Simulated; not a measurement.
# Pd4Tm2, a composed functional: a self-consistent calculation at fixed positions

Program: an electronic-structure code (development build), plane waves with its own PAW datasets. The cell is a known structure type with other elements put in, then strained and with its atoms displaced. It was generated, and needn't be a real material.

## Input

Lengths are in Å, energies in eV and positions fractional. Keys for the starting density, mixing and convergence are left out.

```yaml
crystal:
  lattice:
    - [-0.109327, 3.720495, 3.706566]
    - [3.747783, -0.006008, 3.603246]
    - [3.78767, 3.657063, -0.045895]
  atoms:
    - { symbol: Pd, position: [0.600515, 0.600173, 0.625395] }
    - { symbol: Pd, position: [0.116921, 0.638923, 0.644118] }
    - { symbol: Pd, position: [0.606625, 0.60271, 0.172494] }
    - { symbol: Pd, position: [0.606633, 0.15239, 0.599461] }
    - { symbol: Tm, position: [0.998798, 0.00667, 0.0052] }
    - { symbol: Tm, position: [0.23523, 0.232698, 0.238501] }
kpoints:
  mp_grid: { grid: [4, 4, 4], shift: [0.0, 0.0, 0.0] }
magnetization:
  spin_polarized: false
scf:
  occupations: { method: fermi_dirac }
  lower_state_search: standard
hamiltonian:
  pseudopotentials: { kind: paw }
  xc: { exchange: r2scan, correlation: pbesol }
basis:
  ecutwfc: 500
```

## Result

- Free energy: -53845.2635 eV per cell, -8974.2106 eV per atom (its zero depends on the PAW datasets)
- Energy extrapolated to zero smearing: -53844.9332 eV per cell
- Valence electrons: 118
- k-points at the start of the run: 36
- Spin: not polarised

Electrons near each atom are the smooth valence density's integral over a sphere (radii in Å: Pd 1.40, Tm 1.40). The spheres may overlap, only waves up to 11 Å⁻¹ are summed, and the values aren't ionic charges.

| Atom | Electrons |
|---|---|
| Pd 1 | 17.79 |
| Pd 2 | 17.63 |
| Pd 3 | 17.80 |
| Pd 4 | 17.79 |
| Tm 5 | 20.93 |
| Tm 6 | 20.99 |

Long-wave Fourier components of the smooth valence density, as its integral over the cell times exp(-iG·r), in electrons:

| h k l | d, Å | Re | Im |
|---|---|---|---|
| 1 0 0 | 4.411 | -3.35 | -1.56 |
| 0 0 1 | 4.312 | -4.15 | -1.81 |
| 0 1 0 | 4.252 | -3.57 | -2.77 |
| 1 1 1 | 4.245 | -11.2 | -0.03 |
| 0 1 1 | 3.820 | 1.78 | -4.27 |
| 1 0 1 | 3.691 | 9.26 | -2.92 |
| 1 1 0 | 3.675 | 9.04 | -3.07 |
| 1 0 -1 | 2.702 | 30.5 | -4.03 |
| 1 -1 0 | 2.679 | 29.9 | -4.26 |
| 1 1 2 | 2.631 | 28.4 | 3.72 |
| 2 1 1 | 2.624 | 28.8 | 3.83 |
| 1 2 1 | 2.598 | 28.4 | -1.58 |
| 0 1 -1 | 2.585 | 30.1 | 1.34 |
| 1 -1 -1 | 2.329 | 22.6 | 31.0 |

This state isn't known to be the ground state.
